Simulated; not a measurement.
# Gd4S6, r2SCAN: a self-consistent calculation at fixed positions

Program: an electronic-structure code (development build), plane waves with its own PAW datasets. The cell is a known structure type with other elements put in, at an estimated volume. It was generated, and needn't be a real material.

## Input

Lengths are in Å, energies in eV and positions fractional. Keys for the starting density, mixing and convergence are left out.

```yaml
crystal:
  lattice:
    - [3.27789, -6.180428, 0.0]
    - [3.27789, -2.22097, -5.767578]
    - [7.465506, 0.0, 0.0]
  atoms:
    - { symbol: Gd, position: [0.65024, 0.65024, 0.04928] }
    - { symbol: Gd, position: [0.84976, 0.84976, 0.45072] }
    - { symbol: Gd, position: [0.34976, 0.34976, 0.95072] }
    - { symbol: Gd, position: [0.15024, 0.15024, 0.54928] }
    - { symbol: S, position: [0.0522, 0.75, 0.75] }
    - { symbol: S, position: [0.4478, 0.0522, 0.75] }
    - { symbol: S, position: [0.75, 0.4478, 0.75] }
    - { symbol: S, position: [0.9478, 0.25, 0.25] }
    - { symbol: S, position: [0.5522, 0.9478, 0.25] }
    - { symbol: S, position: [0.25, 0.5522, 0.25] }
kpoints:
  mp_grid: { grid: [3, 3, 3], shift: [0.0, 0.0, 0.5] }
magnetization:
  spin_polarized: false
scf:
  occupations: { method: fermi_dirac, width: 0.0313 }
  lower_state_search: standard
hamiltonian:
  pseudopotentials: { kind: paw }
  xc: r2scan
basis:
  ecutwfc: 500
```

## Result

- Free energy: -42808.5855 eV per cell, -4280.8586 eV per atom (its zero depends on the PAW datasets)
- Energy extrapolated to zero smearing: -42808.5490 eV per cell
- Valence electrons: 108
- k-points at the start of the run: 6
- Spin: not polarised

Electrons near each atom are the smooth valence density's integral over a sphere (radii in Å: Gd 1.40, S 1.32). The spheres may overlap, only waves up to 11 Å⁻¹ are summed, and the values aren't ionic charges.

| Atom | Electrons |
|---|---|
| Gd 1 | 15.74 |
| Gd 2 | 15.74 |
| Gd 3 | 15.74 |
| Gd 4 | 15.74 |
| S 5 | 5.38 |
| S 6 | 5.38 |
| S 7 | 5.38 |
| S 8 | 5.38 |
| S 9 | 5.38 |
| S 10 | 5.38 |

Long-wave Fourier components of the smooth valence density, as the integral over the cell of the density times exp(-iG·r), in electrons:

| h k l | d, Å | Re | Im |
|---|---|---|---|
| 0 1 1 | 5.095 | -21.1 | 0.00 |
| 1 0 1 | 5.095 | -21.1 | 0.00 |
| 1 1 0 | 5.095 | -21.1 | 0.00 |
| 1 0 -1 | 3.718 | -36.7 | 0.00 |
| 0 1 -1 | 3.718 | -36.7 | 0.00 |
| 1 1 2 | 3.718 | -36.7 | 0.00 |
| 1 -1 0 | 3.498 | 37.3 | 0.00 |
| 1 2 1 | 3.498 | 37.3 | 0.00 |
| 2 1 1 | 3.498 | 37.3 | 0.00 |
| 0 0 2 | 3.139 | 18.3 | 0.00 |
| 1 2 0 | 3.056 | -13.9 | 0.00 |
| 1 2 2 | 3.056 | 13.9 | 0.00 |
| 1 -1 1 | 3.056 | 13.9 | 0.00 |
| 1 -1 -1 | 3.056 | -13.9 | 0.00 |

A later search on this cell and these settings reached a state 4.7 meV per atom lower, so the state above isn't the ground state. Spin polarisation was switched off, and a magnetic state may lie much lower.
